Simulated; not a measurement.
# DyBrLi2O4, PBE: a self-consistent calculation at fixed positions

Program: an electronic-structure code (development build), plane waves with its own PAW datasets. The cell is a known structure type with other elements put in, at an estimated volume. It was generated, and needn't be a real material.

## Input

Lengths are in Å, energies in eV and positions fractional. Keys for the starting density, mixing and convergence are left out.

```yaml
crystal:
  lattice:
    - [3.51845975, 0.0, 0.0]
    - [0.0, 3.51845975, 0.0]
    - [0.0, 0.0, 8.30831985]
  atoms:
    - { symbol: Dy, position: [0.0, 0.0, 0.0] }
    - { symbol: Br, position: [0.0, 0.0, 0.5] }
    - { symbol: Li, position: [0.5, 0.5, 0.7277] }
    - { symbol: Li, position: [0.5, 0.5, 0.2723] }
    - { symbol: O, position: [0.5, 0.0, 0.85] }
    - { symbol: O, position: [0.0, 0.5, 0.85] }
    - { symbol: O, position: [0.5, 0.0, 0.15] }
    - { symbol: O, position: [0.0, 0.5, 0.15] }
kpoints:
  mp_grid: { grid: [5, 5, 2], shift: [0.0, 0.0, 0.5] }
magnetization:
  spin_polarized: true
scf:
  occupations: { method: methfessel_paxton, width: 0.1464 }
hamiltonian:
  pseudopotentials: { kind: paw }
  xc: pbe
basis:
  ecutwfc: 420
```

## Result

- Free energy: -16068.9147 eV per cell, -2008.6143 eV per atom (its zero depends on the PAW datasets)
- Energy extrapolated to zero smearing: -16068.9158 eV per cell
- Valence electrons: 57
- k-points at the start of the run: 6
- Spin: collinear
- Total spin moment of the cell: about 8.4 μB

Electrons near each atom are the smooth valence density's integral over a sphere (radii in Å: Dy 1.40, Br 1.40, Li 1.40, O 0.95). The spheres may overlap, only waves up to 11 Å⁻¹ are summed, and the values aren't ionic charges. The spin moments are the program's own, from other spheres that don't overlap.

| Atom | Electrons | Spin moment, μB |
|---|---|---|
| Dy 1 | 18.43 | 5.25 |
| Br 2 | 5.94 | 0.30 |
| Li 3 | 3.20 | 0.01 |
| Li 4 | 3.20 | 0.01 |
| O 5 | 5.58 | 0.64 |
| O 6 | 5.58 | 0.64 |
| O 7 | 5.58 | 0.64 |
| O 8 | 5.58 | 0.64 |

Long-wave Fourier components of the smooth valence density, as its integral over the cell times exp(-iG·r), in electrons:

| h k l | d, Å | Re | Im |
|---|---|---|---|
| 0 0 1 | 8.308 | 25.1 | 0.00 |
| 0 0 2 | 4.154 | 8.77 | 0.00 |
| 0 1 0 | 3.518 | 13.6 | 0.00 |
| 1 0 0 | 3.518 | 13.6 | 0.00 |
| 0 1 1 | 3.240 | 10.4 | 0.00 |
| 0 1 -1 | 3.240 | 10.4 | 0.00 |
| 1 0 1 | 3.240 | 10.4 | 0.00 |
| 1 0 -1 | 3.240 | 10.4 | 0.00 |
| 0 0 3 | 2.769 | -5.21 | 0.00 |
| 0 1 2 | 2.685 | 17.1 | 0.00 |
| 0 1 -2 | 2.685 | 17.1 | 0.00 |
| 1 0 2 | 2.685 | 17.1 | 0.00 |
| 1 0 -2 | 2.685 | 17.1 | 0.00 |
| 1 1 0 | 2.488 | 0.37 | 0.00 |

This state isn't known to be the ground state. An open f shell has many self-consistent states, and a run often ends in a higher one.
